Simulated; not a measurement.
# Ca3Al7Ag2, a composed functional: a self-consistent calculation at fixed positions

Program: an electronic-structure code (development build), plane waves with its own PAW datasets. The cell is strained, with displaced atoms. It was generated, and needn't be a real material.

## Input

Lengths are in Å, energies in eV and positions fractional. Keys for the starting density, mixing and convergence are left out.

```yaml
crystal:
  lattice:
    - [2.870157, 4.764856, 0.038531]
    - [-2.831994, 4.742822, 0.063967]
    - [-0.053178, -3.075102, 8.75993]
  atoms:
    - { symbol: Ca, position: [0.157966, 0.18404, 0.422574] }
    - { symbol: Ca, position: [0.82094, 0.930793, 0.580914] }
    - { symbol: Al, position: [0.62065, 0.621403, 0.2672] }
    - { symbol: Al, position: [0.07317, 0.57525, 0.26419] }
    - { symbol: Al, position: [0.589039, 0.098225, 0.238902] }
    - { symbol: Al, position: [0.882035, 0.421758, 0.729463] }
    - { symbol: Al, position: [0.426327, 0.39015, 0.737153] }
    - { symbol: Al, position: [0.403667, 0.888413, 0.74299] }
    - { symbol: Al, position: [0.516191, 0.470354, 0.502903] }
    - { symbol: Ca, position: [0.954295, 0.006747, 0.003562] }
    - { symbol: Ag, position: [0.323999, 0.354635, 0.01479] }
    - { symbol: Ag, position: [0.648707, 0.646386, 0.983049] }
kpoints:
  mp_grid: { grid: [4, 4, 2], shift: [0.5, 0.5, 0.5] }
magnetization:
  spin_polarized: false
scf:
  occupations: { method: fermi_dirac }
  lower_state_search: "off"
hamiltonian:
  pseudopotentials: { kind: paw }
  xc: { exchange: r2scan, correlation: pbe }
basis:
  ecutwfc: 500
```

## Result

- Free energy: -24456.8332 eV per cell, -2038.0694 eV per atom (its zero depends on the PAW datasets)
- Energy extrapolated to zero smearing: -24456.7591 eV per cell
- Valence electrons: 89
- k-points at the start of the run: 16
- Spin: not polarised

Electrons near each atom are the smooth valence density's integral over a sphere (radii in Å: Ca 1.40, Al 1.40, Ag 1.40). The spheres may overlap, only waves up to 11 Å⁻¹ are summed, and the values aren't ionic charges.

| Atom | Electrons |
|---|---|
| Ca 1 | 8.59 |
| Ca 2 | 8.62 |
| Al 3 | 2.16 |
| Al 4 | 2.18 |
| Al 5 | 2.16 |
| Al 6 | 2.20 |
| Al 7 | 2.22 |
| Al 8 | 2.12 |
| Al 9 | 2.30 |
| Ca 10 | 8.37 |
| Ag 11 | 18.14 |
| Ag 12 | 18.20 |

Long-wave Fourier components of the smooth valence density, as its integral over the cell times exp(-iG·r), in electrons:

| h k l | d, Å | Re | Im |
|---|---|---|---|
| 0 0 1 | 8.792 | 25.4 | 0.27 |
| 1 0 0 | 4.827 | -6.37 | 2.16 |
| 0 1 0 | 4.808 | -6.32 | -4.23 |
| 1 1 -1 | 4.660 | -1.08 | -3.19 |
| 1 0 -1 | 4.594 | -7.13 | 1.49 |
| 0 1 -1 | 4.543 | -12.5 | 1.77 |
| 1 1 0 | 4.502 | -8.28 | 1.80 |
| 0 0 2 | 4.396 | 38.6 | -0.54 |
| 0 1 1 | 3.955 | -22.9 | 4.35 |
| 1 0 1 | 3.943 | -20.5 | -1.13 |
| 1 1 -2 | 3.817 | -19.3 | 4.81 |
| 1 0 -2 | 3.587 | -9.14 | 0.32 |
| 1 1 1 | 3.570 | -3.03 | 2.50 |
| 0 1 -2 | 3.546 | -7.60 | 0.97 |

This state isn't known to be the ground state.
